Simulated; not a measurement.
# Ni4Er4Se4, r2SCAN: a self-consistent calculation at fixed positions

Program: an electronic-structure code (development build), plane waves with its own PAW datasets. The cell is a known structure type with other elements put in, at an estimated volume. It was generated, and needn't be a real material.

## Input

Lengths are in Å, energies in eV and positions fractional. Keys for the starting density, mixing and convergence are left out.

```yaml
crystal:
  lattice:
    - [5.932013, 0.0, 0.0]
    - [0.0, 5.932013, 0.0]
    - [0.0, 0.0, 5.932013]
  atoms:
    - { symbol: Ni, position: [0.0001, 0.0001, 0.0001] }
    - { symbol: Ni, position: [0.4999, 0.9999, 0.5001] }
    - { symbol: Ni, position: [0.5001, 0.4999, 0.9999] }
    - { symbol: Ni, position: [0.9999, 0.5001, 0.4999] }
    - { symbol: Er, position: [0.6208, 0.6208, 0.6208] }
    - { symbol: Er, position: [0.8792, 0.3792, 0.1208] }
    - { symbol: Er, position: [0.1208, 0.8792, 0.3792] }
    - { symbol: Er, position: [0.3792, 0.1208, 0.8792] }
    - { symbol: Se, position: [0.3789, 0.3789, 0.3789] }
    - { symbol: Se, position: [0.1211, 0.6211, 0.8789] }
    - { symbol: Se, position: [0.8789, 0.1211, 0.6211] }
    - { symbol: Se, position: [0.6211, 0.8789, 0.1211] }
kpoints:
  mp_grid: { grid: [3, 3, 3], shift: [0.5, 0.5, 0.5] }
magnetization:
  spin_polarized: false
scf:
  occupations: { method: gaussian, width: 0.0137 }
  lower_state_search: standard
hamiltonian:
  pseudopotentials: { kind: paw }
  xc: r2scan
basis:
  ecutwfc: 500
```

## Result

- Free energy: -93684.3738 eV per cell, -7807.0311 eV per atom (its zero depends on the PAW datasets)
- Energy extrapolated to zero smearing: -93684.3656 eV per cell
- Valence electrons: 224
- k-points at the start of the run: 4
- Spin: not polarised

Electrons near each atom are the smooth valence density's integral over a sphere (radii in Å: Ni 1.38, Er 1.40, Se 1.40). The spheres may overlap, only waves up to 11 Å⁻¹ are summed, and the values aren't ionic charges.

| Atom | Electrons |
|---|---|
| Ni 1 | 18.11 |
| Ni 2 | 18.11 |
| Ni 3 | 18.11 |
| Ni 4 | 18.11 |
| Er 5 | 20.40 |
| Er 6 | 20.40 |
| Er 7 | 20.40 |
| Er 8 | 20.40 |
| Se 9 | 15.34 |
| Se 10 | 15.34 |
| Se 11 | 15.34 |
| Se 12 | 15.34 |

Long-wave Fourier components of the smooth valence density, as its integral over the cell times exp(-iG·r), in electrons:

| h k l | d, Å | Re | Im |
|---|---|---|---|
| 0 1 1 | 4.195 | 0.00 | -8.97 |
| 0 1 -1 | 4.195 | 0.00 | -8.97 |
| 1 0 1 | 4.195 | 0.00 | -8.97 |
| 1 0 -1 | 4.195 | 0.00 | 8.97 |
| 1 1 0 | 4.195 | 0.00 | -8.97 |
| 1 -1 0 | 4.195 | 0.00 | -8.97 |
| 1 1 1 | 3.425 | 16.0 | -4.99 |
| 1 1 -1 | 3.425 | 16.0 | 4.99 |
| 1 -1 1 | 3.425 | 16.0 | 4.99 |
| 1 -1 -1 | 3.425 | 16.0 | -4.99 |
| 0 0 2 | 2.966 | 59.9 | 0.00 |
| 0 2 0 | 2.966 | 59.9 | 0.00 |
| 2 0 0 | 2.966 | 59.9 | 0.00 |
| 0 1 2 | 2.653 | 0.00 | 9.36 |

This state isn't known to be the ground state.
